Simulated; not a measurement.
# Li8Ca4, r2SCAN: a self-consistent calculation at fixed positions

Program: an electronic-structure code (development build), plane waves with its own PAW datasets. The cell is strained, with displaced atoms. It was generated, and needn't be a real material.

## Input

Lengths are in Å, energies in eV and positions fractional. Keys for the starting density, mixing and convergence are left out.

```yaml
crystal:
  lattice:
    - [-4.405428, 8.467424, 4.256988]
    - [4.417812, -0.02187, 4.313113]
    - [4.458755, 4.291783, -0.062814]
  atoms:
    - { symbol: Li, position: [0.316179, 0.947769, 0.614405] }
    - { symbol: Li, position: [0.816428, 0.444795, 0.610653] }
    - { symbol: Li, position: [0.061028, 0.694893, 0.620955] }
    - { symbol: Li, position: [0.5651, 0.188367, 0.625247] }
    - { symbol: Li, position: [0.320158, 0.937599, 0.122533] }
    - { symbol: Li, position: [0.816301, 0.450027, 0.104316] }
    - { symbol: Li, position: [0.304695, 0.432847, 0.628004] }
    - { symbol: Li, position: [0.805753, 0.938524, 0.61961] }
    - { symbol: Ca, position: [0.000981, 0.015044, 0.007081] }
    - { symbol: Ca, position: [0.493859, 0.490826, 0.025622] }
    - { symbol: Ca, position: [0.120349, 0.370812, 0.242435] }
    - { symbol: Ca, position: [0.621534, 0.878877, 0.246078] }
kpoints:
  mp_grid: { grid: [2, 4, 4], shift: [0.0, 0.0, 0.5] }
magnetization:
  spin_polarized: false
scf:
  occupations: { method: fermi_dirac }
  lower_state_search: "off"
hamiltonian:
  pseudopotentials: { kind: paw }
  xc: r2scan
basis:
  ecutwfc: 500
```

## Result

- Free energy: -8928.0690 eV per cell, -744.0058 eV per atom (its zero depends on the PAW datasets)
- Energy extrapolated to zero smearing: -8927.9536 eV per cell
- Valence electrons: 64
- k-points at the start of the run: 16
- Spin: not polarised

Electrons near each atom are the smooth valence density's integral over a sphere (radii in Å: Li 1.40, Ca 1.40). The spheres may overlap, only waves up to 11 Å⁻¹ are summed, and the values aren't ionic charges.

| Atom | Electrons |
|---|---|
| Li 1 | 2.49 |
| Li 2 | 2.49 |
| Li 3 | 2.50 |
| Li 4 | 2.49 |
| Li 5 | 2.50 |
| Li 6 | 2.50 |
| Li 7 | 2.50 |
| Li 8 | 2.49 |
| Ca 9 | 8.30 |
| Ca 10 | 8.30 |
| Ca 11 | 8.31 |
| Ca 12 | 8.30 |

Long-wave Fourier components of the smooth valence density, as its integral over the cell times exp(-iG·r), in electrons:

| h k l | d, Å | Re | Im |
|---|---|---|---|
| 1 0 0 | 9.947 | 0.04 | -0.28 |
| 0 1 1 | 5.311 | -0.47 | -0.72 |
| 0 1 0 | 5.241 | 0.34 | -1.38 |
| 1 0 1 | 5.219 | 0.04 | 0.52 |
| 0 0 1 | 5.082 | 8.93 | -10.2 |
| 1 -1 0 | 5.019 | 8.19 | 8.96 |
| 1 1 1 | 4.984 | 7.58 | 6.68 |
| 2 0 0 | 4.973 | 9.32 | -7.90 |
| 1 -1 -1 | 4.435 | -0.15 | 2.13 |
| 1 1 0 | 4.330 | -0.88 | -0.39 |
| 2 0 1 | 4.267 | 0.58 | -2.19 |
| 1 0 -1 | 4.051 | 0.22 | -1.17 |
| 2 -1 0 | 3.978 | 0.40 | 0.14 |
| 2 1 1 | 3.913 | -0.40 | -0.49 |

This state isn't known to be the ground state.
